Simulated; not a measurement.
# Pt4As2, PBE: a self-consistent calculation at fixed positions

Program: an electronic-structure code (development build), plane waves with its own PAW datasets. The cell is a known structure type with other elements put in, at an estimated volume. It was generated, and needn't be a real material.

## Input

Lengths are in Å, energies in eV and positions fractional. Keys for the starting density, mixing and convergence are left out.

```yaml
crystal:
  lattice:
    - [0.0, 3.642653, 3.642653]
    - [3.642653, 0.0, 3.642653]
    - [3.642653, 3.642653, 0.0]
  atoms:
    - { symbol: Pt, position: [0.625, 0.625, 0.625] }
    - { symbol: Pt, position: [0.125, 0.625, 0.625] }
    - { symbol: Pt, position: [0.625, 0.625, 0.125] }
    - { symbol: Pt, position: [0.625, 0.125, 0.625] }
    - { symbol: As, position: [0.0, 0.0, 0.0] }
    - { symbol: As, position: [0.25, 0.25, 0.25] }
kpoints:
  mp_grid: { grid: [4, 4, 4], shift: [0.0, 0.0, 0.0] }
magnetization:
  spin_polarized: false
scf:
  occupations: { method: fermi_dirac, width: 0.014 }
  lower_state_search: "off"
hamiltonian:
  pseudopotentials: { kind: paw }
  xc: pbe
basis:
  ecutwfc: 420
```

## Result

- Free energy: -59801.9806 eV per cell, -9966.9968 eV per atom (its zero depends on the PAW datasets)
- Energy extrapolated to zero smearing: -59801.9798 eV per cell
- Valence electrons: 102
- k-points at the start of the run: 8
- Spin: not polarised

Electrons near each atom are the smooth valence density's integral over a sphere (radii in Å: Pt 1.40, As 1.40). The spheres may overlap, only waves up to 11 Å⁻¹ are summed, and the values aren't ionic charges.

| Atom | Electrons |
|---|---|
| Pt 1 | 17.32 |
| Pt 2 | 17.32 |
| Pt 3 | 17.32 |
| Pt 4 | 17.32 |
| As 5 | 13.69 |
| As 6 | 13.69 |

Long-wave Fourier components of the smooth valence density, as its integral over the cell times exp(-iG·r), in electrons:

| h k l | d, Å | Re | Im |
|---|---|---|---|
| 0 0 1 | 4.206 | -7.56 | 7.56 |
| 0 1 0 | 4.206 | -7.56 | 7.56 |
| 1 0 0 | 4.206 | -7.56 | 7.56 |
| 1 1 1 | 4.206 | -7.56 | -7.56 |
| 0 1 -1 | 2.576 | 17.7 | 0.00 |
| 1 0 -1 | 2.576 | 17.7 | 0.00 |
| 1 1 2 | 2.576 | 17.7 | 0.00 |
| 1 2 1 | 2.576 | 17.7 | 0.00 |
| 1 -1 0 | 2.576 | 17.7 | 0.00 |
| 2 1 1 | 2.576 | 17.7 | 0.00 |
| 0 1 2 | 2.197 | 18.3 | 18.3 |
| 0 2 1 | 2.197 | 18.3 | 18.3 |
| 1 0 2 | 2.197 | 18.3 | 18.3 |
| 1 1 -1 | 2.197 | 18.3 | -18.3 |

This state isn't known to be the ground state.
